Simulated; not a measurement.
# Rb3Au3Sb2, a composed functional: a self-consistent calculation at fixed positions

Program: an electronic-structure code (development build), plane waves with its own PAW datasets. The cell is strained, with displaced atoms. It was generated, and needn't be a real material.

## Input

Lengths are in Å, energies in eV and positions fractional. Keys for the starting density, mixing and convergence are left out.

```yaml
crystal:
  lattice:
    - [3.030753, 5.238475, 0.082231]
    - [-3.346508, 5.420776, -0.023911]
    - [-3.122149, 1.905474, 7.327875]
  atoms:
    - { symbol: Rb, position: [0.512851, 0.978112, 0.502816] }
    - { symbol: Rb, position: [0.084839, 0.854336, 0.232983] }
    - { symbol: Rb, position: [0.942005, 0.161417, 0.76416] }
    - { symbol: Au, position: [0.518034, 0.483706, 0.972751] }
    - { symbol: Au, position: [0.020366, 0.504114, 0.993832] }
    - { symbol: Au, position: [0.512213, 0.9685, 0.02163] }
    - { symbol: Sb, position: [0.245581, 0.493851, 0.749985] }
    - { symbol: Sb, position: [0.739238, 0.503033, 0.25225] }
kpoints:
  mp_grid: { grid: [4, 4, 3], shift: [0.5, 0.0, 0.0] }
magnetization:
  spin_polarized: false
scf:
  occupations: { method: fermi_dirac }
  lower_state_search: "off"
hamiltonian:
  pseudopotentials: { kind: paw }
  xc: { exchange: r2scan, correlation: pbesol }
basis:
  ecutwfc: 500
```

## Result

- Free energy: -62406.4128 eV per cell, -7800.8016 eV per atom (its zero depends on the PAW datasets)
- Energy extrapolated to zero smearing: -62406.4128 eV per cell
- Valence electrons: 114
- k-points at the start of the run: 24
- Spin: not polarised

Electrons near each atom are the smooth valence density's integral over a sphere (radii in Å: Rb 1.40, Au 1.40, Sb 1.40). The spheres may overlap, only waves up to 11 Å⁻¹ are summed, and the values aren't ionic charges.

| Atom | Electrons |
|---|---|
| Rb 1 | 7.46 |
| Rb 2 | 7.50 |
| Rb 3 | 7.51 |
| Au 4 | 17.98 |
| Au 5 | 18.03 |
| Au 6 | 17.95 |
| Sb 7 | 13.47 |
| Sb 8 | 13.33 |

Long-wave Fourier components of the smooth valence density, as its integral over the cell times exp(-iG·r), in electrons:

| h k l | d, Å | Re | Im |
|---|---|---|---|
| 0 0 1 | 7.368 | 45.7 | 1.42 |
| 0 1 1 | 5.408 | -9.63 | -4.87 |
| 1 0 0 | 5.221 | -11.3 | 0.51 |
| 1 1 0 | 5.161 | -11.1 | -1.58 |
| 0 1 0 | 5.050 | -26.8 | 2.19 |
| 1 1 1 | 4.818 | -26.2 | 2.64 |
| 1 0 -1 | 4.737 | -26.2 | -1.43 |
| 1 0 1 | 3.902 | 9.29 | 1.54 |
| 0 1 2 | 3.892 | 9.75 | -7.32 |
| 1 1 -1 | 3.811 | 8.67 | -1.06 |
| 0 0 2 | 3.684 | 13.8 | 1.93 |
| 0 1 -1 | 3.512 | -26.6 | 5.83 |
| 1 1 2 | 3.421 | -25.0 | 7.98 |
| 1 0 -2 | 3.347 | -22.9 | 1.53 |

This state isn't known to be the ground state.
